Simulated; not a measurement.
# Pd2H2, r2SCAN: a self-consistent calculation at fixed positions

Program: an electronic-structure code (development build), plane waves with its own PAW datasets. The cell is a known structure type with other elements put in, at an estimated volume. It was generated, and needn't be a real material.

## Input

Lengths are in Å, energies in eV and positions fractional. Keys for the starting density, mixing and convergence are left out.

```yaml
crystal:
  lattice:
    - [1.499547, 2.597291, 0.0]
    - [-1.499547, 2.597291, 0.0]
    - [0.0, 0.0, 4.783209]
  atoms:
    - { symbol: Pd, position: [0.33333, 0.33334, 0.0] }
    - { symbol: Pd, position: [0.66666, 0.66667, 0.5] }
    - { symbol: H, position: [0.33333, 0.33334, 0.385] }
    - { symbol: H, position: [0.66666, 0.66667, 0.885] }
kpoints:
  mp_grid: { grid: [7, 7, 4], shift: [0.0, 0.0, 0.0] }
magnetization:
  spin_polarized: false
scf:
  occupations: { method: fermi_dirac }
  lower_state_search: "off"
hamiltonian:
  pseudopotentials: { kind: paw }
  xc: r2scan
basis:
  ecutwfc: 500
```

## Result

- Free energy: -14003.7854 eV per cell, -3500.9464 eV per atom (its zero depends on the PAW datasets)
- Energy extrapolated to zero smearing: -14003.7783 eV per cell
- Valence electrons: 38
- k-points at the start of the run: 24
- Spin: not polarised

Electrons near each atom are the smooth valence density's integral over a sphere (radii in Å: Pd 1.40, H 0.66). The spheres may overlap, only waves up to 11 Å⁻¹ are summed, and the values aren't ionic charges.

| Atom | Electrons |
|---|---|
| Pd 1 | 17.44 |
| Pd 2 | 17.44 |
| H 3 | 0.71 |
| H 4 | 0.71 |

Long-wave Fourier components of the smooth valence density, as the integral over the cell of the density times exp(-iG·r), in electrons:

| h k l | d, Å | Re | Im |
|---|---|---|---|
| 0 1 0 | 2.597 | -10.8 | 0.00 |
| 1 0 0 | 2.597 | -10.8 | 0.00 |
| 1 1 0 | 2.597 | -10.8 | 0.00 |
| 0 0 2 | 2.392 | 18.9 | 1.04 |
| 0 1 1 | 2.283 | -0.56 | -14.8 |
| 0 1 -1 | 2.283 | 0.56 | -14.8 |
| 1 0 1 | 2.283 | -0.56 | -14.8 |
| 1 0 -1 | 2.283 | 0.56 | -14.8 |
| 1 1 1 | 2.283 | 0.56 | 14.8 |
| 1 1 -1 | 2.283 | -0.56 | 14.8 |
| 0 1 2 | 1.759 | -6.05 | -0.31 |
| 0 1 -2 | 1.759 | -6.05 | 0.31 |
| 1 0 2 | 1.759 | -6.05 | -0.31 |
| 1 0 -2 | 1.759 | -6.05 | 0.31 |

This state isn't known to be the ground state.
